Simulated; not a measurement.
# Ba2EuOsO6, PBE: a self-consistent calculation at fixed positions

Program: an electronic-structure code (development build), plane waves with its own PAW datasets. The cell is a known structure type with other elements put in, then strained and with its atoms displaced. It was generated, and needn't be a real material.

## Input

Lengths are in Å, energies in eV and positions fractional. Keys for the starting density, mixing and convergence are left out.

```yaml
crystal:
  lattice:
    - [0.014802, 4.264633, 4.252825]
    - [4.422968, -0.091259, 4.358886]
    - [4.237808, 4.185534, 0.093901]
  atoms:
    - { symbol: Ba, position: [0.266189, 0.240193, 0.260816] }
    - { symbol: Ba, position: [0.748437, 0.764031, 0.723728] }
    - { symbol: Eu, position: [0.501971, 0.493225, 0.50523] }
    - { symbol: Os, position: [0.080878, 0.991603, 0.980542] }
    - { symbol: O, position: [0.81724, 0.225894, 0.239645] }
    - { symbol: O, position: [0.238589, 0.733258, 0.246073] }
    - { symbol: O, position: [0.239848, 0.807177, 0.700636] }
    - { symbol: O, position: [0.73941, 0.297103, 0.731204] }
    - { symbol: O, position: [0.215068, 0.228273, 0.774957] }
    - { symbol: O, position: [0.798551, 0.770851, 0.208669] }
kpoints:
  mp_grid: { grid: [4, 4, 4], shift: [0.5, 0.0, 0.5] }
magnetization:
  spin_polarized: false
scf:
  occupations: { method: fermi_dirac }
  lower_state_search: "off"
hamiltonian:
  pseudopotentials: { kind: paw }
  xc: pbe
basis:
  ecutwfc: 420
```

## Result

- Free energy: -35453.9376 eV per cell, -3545.3938 eV per atom (its zero depends on the PAW datasets)
- Energy extrapolated to zero smearing: -35453.5482 eV per cell
- Valence electrons: 89
- k-points at the start of the run: 32
- Spin: not polarised

Electrons near each atom are the smooth valence density's integral over a sphere (radii in Å: Ba 1.40, Eu 1.40, Os 1.40, O 0.95). The spheres may overlap, only waves up to 11 Å⁻¹ are summed, and the values aren't ionic charges.

| Atom | Electrons |
|---|---|
| Ba 1 | 7.37 |
| Ba 2 | 7.36 |
| Eu 3 | 15.17 |
| Os 4 | 15.96 |
| O 5 | 5.60 |
| O 6 | 5.74 |
| O 7 | 5.65 |
| O 8 | 5.64 |
| O 9 | 6.00 |
| O 10 | 5.57 |

Long-wave Fourier components of the smooth valence density, as its integral over the cell times exp(-iG·r), in electrons:

| h k l | d, Å | Re | Im |
|---|---|---|---|
| 0 1 0 | 5.092 | 2.27 | 0.08 |
| 1 1 1 | 4.951 | 2.33 | -3.62 |
| 1 0 0 | 4.928 | 2.42 | -6.19 |
| 0 0 1 | 4.809 | -1.89 | 1.56 |
| 0 1 1 | 4.317 | 23.1 | 1.20 |
| 1 0 1 | 4.268 | 22.1 | -6.28 |
| 1 1 0 | 4.255 | 22.5 | -6.90 |
| 1 2 1 | 3.104 | 17.0 | -1.04 |
| 1 -1 0 | 3.097 | 16.9 | -6.93 |
| 0 1 -1 | 3.016 | 16.4 | -0.84 |
| 2 1 1 | 3.011 | 13.4 | -10.2 |
| 1 1 2 | 2.977 | 16.1 | -3.22 |
| 1 0 -1 | 2.962 | 15.9 | -1.60 |
| 0 2 1 | 2.661 | -6.64 | 1.76 |

This state isn't known to be the ground state.
